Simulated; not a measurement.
# Os2CdS4, a composed functional: a self-consistent calculation at fixed positions

Program: an electronic-structure code (development build), plane waves with its own PAW datasets. The cell is a known structure type with other elements put in, then strained and with its atoms displaced. It was generated, and needn't be a real material.

## Input

Lengths are in Å, energies in eV and positions fractional. Keys for the starting density, mixing and convergence are left out.

```yaml
crystal:
  lattice:
    - [-0.024316, 5.513892, -0.041841]
    - [5.388526, -0.024316, 0.011671]
    - [2.671562, 2.782585, -4.930153]
  atoms:
    - { symbol: Os, position: [0.509675, 0.514145, 0.989588] }
    - { symbol: Os, position: [0.752782, 0.256825, 0.507229] }
    - { symbol: Cd, position: [0.010023, 0.021691, 0.997263] }
    - { symbol: S, position: [0.402351, 0.400799, 0.71483] }
    - { symbol: S, position: [0.564507, 0.121002, 0.290061] }
    - { symbol: S, position: [0.884362, 0.848069, 0.728982] }
    - { symbol: S, position: [0.140894, 0.595219, 0.280639] }
kpoints:
  mp_grid: { grid: [4, 4, 4], shift: [0.5, 0.5, 0.0] }
magnetization:
  spin_polarized: false
scf:
  occupations: { method: fermi_dirac }
  lower_state_search: "off"
hamiltonian:
  pseudopotentials: { kind: paw }
  xc: { exchange: rpbe, correlation: lda }
basis:
  ecutwfc: 420
```

## Result

- Free energy: -34978.2391 eV per cell, -4996.8913 eV per atom (its zero depends on the PAW datasets)
- Energy extrapolated to zero smearing: -34978.1729 eV per cell
- Valence electrons: 76
- k-points at the start of the run: 32
- Spin: not polarised

Electrons near each atom are the smooth valence density's integral over a sphere (radii in Å: Os 1.40, Cd 1.40, S 1.32). The spheres may overlap, only waves up to 11 Å⁻¹ are summed, and the values aren't ionic charges.

| Atom | Electrons |
|---|---|
| Os 1 | 15.17 |
| Os 2 | 15.13 |
| Cd 3 | 18.86 |
| S 4 | 5.77 |
| S 5 | 5.52 |
| S 6 | 5.68 |
| S 7 | 5.69 |

Long-wave Fourier components of the smooth valence density, as its integral over the cell times exp(-iG·r), in electrons:

| h k l | d, Å | Re | Im |
|---|---|---|---|
| 0 0 1 | 4.915 | 13.3 | 1.76 |
| 1 0 1 | 4.840 | 2.11 | -12.1 |
| 1 0 0 | 4.777 | 2.82 | 11.0 |
| 0 1 0 | 4.733 | 2.09 | -13.2 |
| 0 1 1 | 4.717 | 4.00 | 10.6 |
| 1 -1 0 | 3.871 | 15.6 | 0.04 |
| 1 1 1 | 3.837 | 15.2 | -2.83 |
| 1 -1 1 | 3.061 | 32.8 | 12.5 |
| 1 1 2 | 3.035 | 31.9 | -14.3 |
| 1 -1 -1 | 3.021 | 31.5 | -8.93 |
| 1 1 0 | 3.013 | 30.7 | 5.70 |
| 1 0 2 | 2.836 | 5.97 | 7.97 |
| 0 1 -1 | 2.805 | 5.34 | 8.19 |
| 1 0 -1 | 2.798 | 6.20 | -8.62 |

This state isn't known to be the ground state.
